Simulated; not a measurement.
# RbNbO3, HSE06: a self-consistent calculation at fixed positions

Program: an electronic-structure code (development build), plane waves with its own PAW datasets. The cell is strained, with displaced atoms. It was generated, and needn't be a real material.

## Input

Lengths are in Å, energies in eV and positions fractional. Keys for the starting density, mixing and convergence are left out.

```yaml
crystal:
  lattice:
    - [4.02818, 0.024275, 0.039735]
    - [0.024275, 4.083467, 0.01283]
    - [0.042773, 0.013811, 4.486824]
  atoms:
    - { symbol: Rb, position: [0.002263, 0.007915, 0.003318] }
    - { symbol: Nb, position: [0.485459, 0.500441, 0.524689], spin: 1.0 }
    - { symbol: O, position: [0.488026, 0.485907, 0.941436] }
    - { symbol: O, position: [0.504895, 0.00783, 0.475245] }
    - { symbol: O, position: [0.007278, 0.496769, 0.474583] }
kpoints:
  mp_grid: { grid: [3, 3, 2], shift: [0, 0, 0] }
magnetization:
  spin_polarized: true
scf:
  occupations: { method: fermi_dirac }
hamiltonian:
  pseudopotentials: { kind: paw }
  xc: hse06
basis:
  ecutwfc: 420
```

## Result

The hybrid ran on the mesh above. Its free energy and density were then corrected to a 5×5×4 mesh, by adding the change that a PBE run showed between the two meshes.

- Free energy: -9530.4021 eV per cell, -1906.0804 eV per atom (its zero depends on the PAW datasets)
- Valence electrons: 40
- k-points at the start of the run: 10
- Spin: collinear, with every site's spin moment under 0.01 μB

Electrons near each atom are the smooth valence density's integral over a sphere (radii in Å: Rb 1.40, Nb 1.40, O 0.95). The spheres may overlap, only waves up to 11 Å⁻¹ are summed, and the values aren't ionic charges.

| Atom | Electrons |
|---|---|
| Rb 1 | 7.53 |
| Nb 2 | 11.66 |
| O 3 | 5.71 |
| O 4 | 5.73 |
| O 5 | 5.76 |

Long-wave Fourier components of the smooth valence density, as the integral over the cell of the density times exp(-iG·r), in electrons:

| h k l | d, Å | Re | Im |
|---|---|---|---|
| 0 0 1 | 4.486 | -8.45 | 1.58 |
| 0 1 0 | 4.083 | -7.95 | -1.10 |
| 1 0 0 | 4.027 | -7.89 | -1.35 |
| 0 1 1 | 3.029 | 6.58 | -3.09 |
| 1 0 1 | 3.026 | 6.66 | -2.53 |
| 0 1 -1 | 3.011 | 6.35 | 2.51 |
| 1 0 -1 | 2.969 | 6.10 | 3.09 |
| 1 1 0 | 2.885 | 5.68 | 1.53 |
| 1 -1 0 | 2.850 | 5.63 | 0.89 |
| 1 1 1 | 2.446 | 8.86 | 2.88 |
| 1 -1 1 | 2.416 | 9.00 | 2.73 |
| 1 1 -1 | 2.406 | 9.15 | -3.77 |
| 1 -1 -1 | 2.396 | 8.95 | -3.90 |
| 0 0 2 | 2.243 | 16.1 | 3.11 |

This state isn't known to be the ground state.
